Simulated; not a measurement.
# Zn2CaSe2, HSE06: a self-consistent calculation at fixed positions

Program: an electronic-structure code (development build), plane waves with its own PAW datasets. The cell is a known structure type with other elements put in, at an estimated volume. It was generated, and needn't be a real material.

## Input

Lengths are in Å, energies in eV and positions fractional. Keys for the starting density, mixing and convergence are left out.

```yaml
crystal:
  lattice:
    - [4.410225, 0.0, 0.0]
    - [-2.205112, 3.819368, 0.0]
    - [0.0, 0.0, 7.412276]
  atoms:
    - { symbol: Zn, position: [0.3333, 0.6667, 0.6307] }
    - { symbol: Zn, position: [0.6667, 0.3333, 0.3693] }
    - { symbol: Ca, position: [0.0, 0.0, 0.0] }
    - { symbol: Se, position: [0.3333, 0.6667, 0.2571] }
    - { symbol: Se, position: [0.6667, 0.3333, 0.7429] }
kpoints:
  mp_grid: { grid: [3, 3, 2], shift: [0, 0, 0] }
magnetization:
  spin_polarized: false
scf:
  occupations: { method: fermi_dirac }
hamiltonian:
  pseudopotentials: { kind: paw }
  xc: hse06
basis:
  ecutwfc: 420
```

## Result

The hybrid ran on the mesh above. Its free energy and density were then corrected to a 5×5×3 mesh, by adding the change that a PBE run showed between the two meshes.

- Free energy: -19399.4248 eV per cell, -3879.8850 eV per atom (its zero depends on the PAW datasets)
- Valence electrons: 66
- k-points at the start of the run: 8
- Spin: not polarised

Electrons near each atom are the smooth valence density's integral over a sphere (radii in Å: Zn 1.40, Ca 1.40, Se 1.40). The spheres may overlap, only waves up to 11 Å⁻¹ are summed, and the values aren't ionic charges.

| Atom | Electrons |
|---|---|
| Zn 1 | 11.04 |
| Zn 2 | 11.04 |
| Ca 3 | 8.36 |
| Se 4 | 15.00 |
| Se 5 | 15.00 |

Long-wave Fourier components of the smooth valence density, as its integral over the cell times exp(-iG·r), in electrons:

| h k l | d, Å | Re | Im |
|---|---|---|---|
| 0 0 1 | 7.412 | -7.80 | 0.00 |
| 0 1 0 | 3.819 | -15.3 | 0.00 |
| 1 0 0 | 3.819 | -15.3 | 0.00 |
| 1 -1 0 | 3.819 | -15.3 | 0.00 |
| 0 0 2 | 3.706 | -19.4 | 0.00 |
| 0 1 1 | 3.395 | 21.6 | 0.00 |
| 0 1 -1 | 3.395 | 3.77 | 0.00 |
| 1 0 1 | 3.395 | 3.77 | 0.00 |
| 1 0 -1 | 3.395 | 21.6 | 0.00 |
| 1 -1 1 | 3.395 | 21.6 | 0.00 |
| 1 -1 -1 | 3.395 | 3.78 | 0.00 |
| 0 1 2 | 2.660 | 27.6 | 0.00 |
| 0 1 -2 | 2.660 | 3.47 | 0.00 |
| 1 0 2 | 2.660 | 3.47 | 0.00 |

This state isn't known to be the ground state.
